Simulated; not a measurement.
# P6Zn5Pr2, r2SCAN: a self-consistent calculation at fixed positions

Program: an electronic-structure code (development build), plane waves with its own PAW datasets. The cell is a crystal's, with a point defect. It was generated, and needn't be a real material.

## Input

Lengths are in Å, energies in eV and positions fractional. Keys for the starting density, mixing and convergence are left out.

```yaml
crystal:
  lattice:
    - [2.038406, 3.552591, 0.008234]
    - [-2.053243, 3.561157, 0.034983]
    - [-0.132101, 0.123224, 20.037618]
  atoms:
    - { symbol: P, position: [0.272805, 0.321265, 0.587726] }
    - { symbol: P, position: [0.651718, 0.685911, 0.066817] }
    - { symbol: P, position: [0.359337, 0.291202, 0.909071] }
    - { symbol: P, position: [0.694706, 0.653758, 0.418225] }
    - { symbol: Zn, position: [0.341483, 0.281917, 0.121685] }
    - { symbol: Zn, position: [0.600771, 0.695431, 0.628789] }
    - { symbol: Zn, position: [0.682165, 0.652173, 0.860916] }
    - { symbol: Zn, position: [0.396246, 0.35125, 0.750062] }
    - { symbol: Zn, position: [0.725857, 0.577641, 0.24914] }
    - { symbol: P, position: [0.379487, 0.33791, 0.239509] }
    - { symbol: P, position: [0.688889, 0.672017, 0.759009] }
    - { symbol: Pr, position: [0.942465, 0.962514, 0.002286] }
    - { symbol: Pr, position: [0.005452, 0.005889, 0.500018] }
kpoints:
  mp_grid: { grid: [5, 5, 1], shift: [0.0, 0.0, 0.5] }
magnetization:
  spin_polarized: false
scf:
  occupations: { method: fermi_dirac, width: 0.0766 }
  lower_state_search: standard
hamiltonian:
  pseudopotentials: { kind: paw }
  xc: r2scan
basis:
  ecutwfc: 500
```

## Result

- Free energy: -35083.5330 eV per cell, -2698.7333 eV per atom (its zero depends on the PAW datasets)
- Energy extrapolated to zero smearing: -35083.3566 eV per cell
- Valence electrons: 116
- k-points at the start of the run: 13
- Spin: not polarised

Electrons near each atom are the smooth valence density's integral over a sphere (radii in Å: P 1.39, Zn 1.40, Pr 1.40). The spheres may overlap, only waves up to 11 Å⁻¹ are summed, and the values aren't ionic charges.

| Atom | Electrons |
|---|---|
| P 1 | 4.61 |
| P 2 | 4.81 |
| P 3 | 4.54 |
| P 4 | 4.25 |
| Zn 5 | 11.24 |
| Zn 6 | 11.19 |
| Zn 7 | 11.54 |
| Zn 8 | 11.34 |
| Zn 9 | 11.37 |
| P 10 | 4.64 |
| P 11 | 4.95 |
| Pr 12 | 10.59 |
| Pr 13 | 10.39 |

Long-wave Fourier components of the smooth valence density, as its integral over the cell times exp(-iG·r), in electrons:

| h k l | d, Å | Re | Im |
|---|---|---|---|
| 0 0 1 | 20.035 | 8.80 | 10.1 |
| 0 0 2 | 10.018 | -1.17 | -11.5 |
| 0 0 3 | 6.678 | -9.27 | 3.99 |
| 0 0 4 | 5.009 | 9.32 | -4.12 |
| 0 0 5 | 4.007 | -1.72 | -13.2 |
| 1 1 0 | 3.557 | -12.9 | -6.50 |
| 0 1 0 | 3.553 | -16.7 | 5.13 |
| 1 0 0 | 3.540 | -18.4 | 12.2 |
| 1 1 1 | 3.509 | -6.66 | 10.4 |
| 0 1 1 | 3.509 | -8.58 | -7.63 |
| 1 1 -1 | 3.495 | -6.46 | 10.1 |
| 1 0 -1 | 3.490 | -2.37 | 9.04 |
| 0 1 -1 | 3.488 | 4.18 | -3.29 |
| 1 0 1 | 3.483 | -3.92 | -10.7 |

This state isn't known to be the ground state.
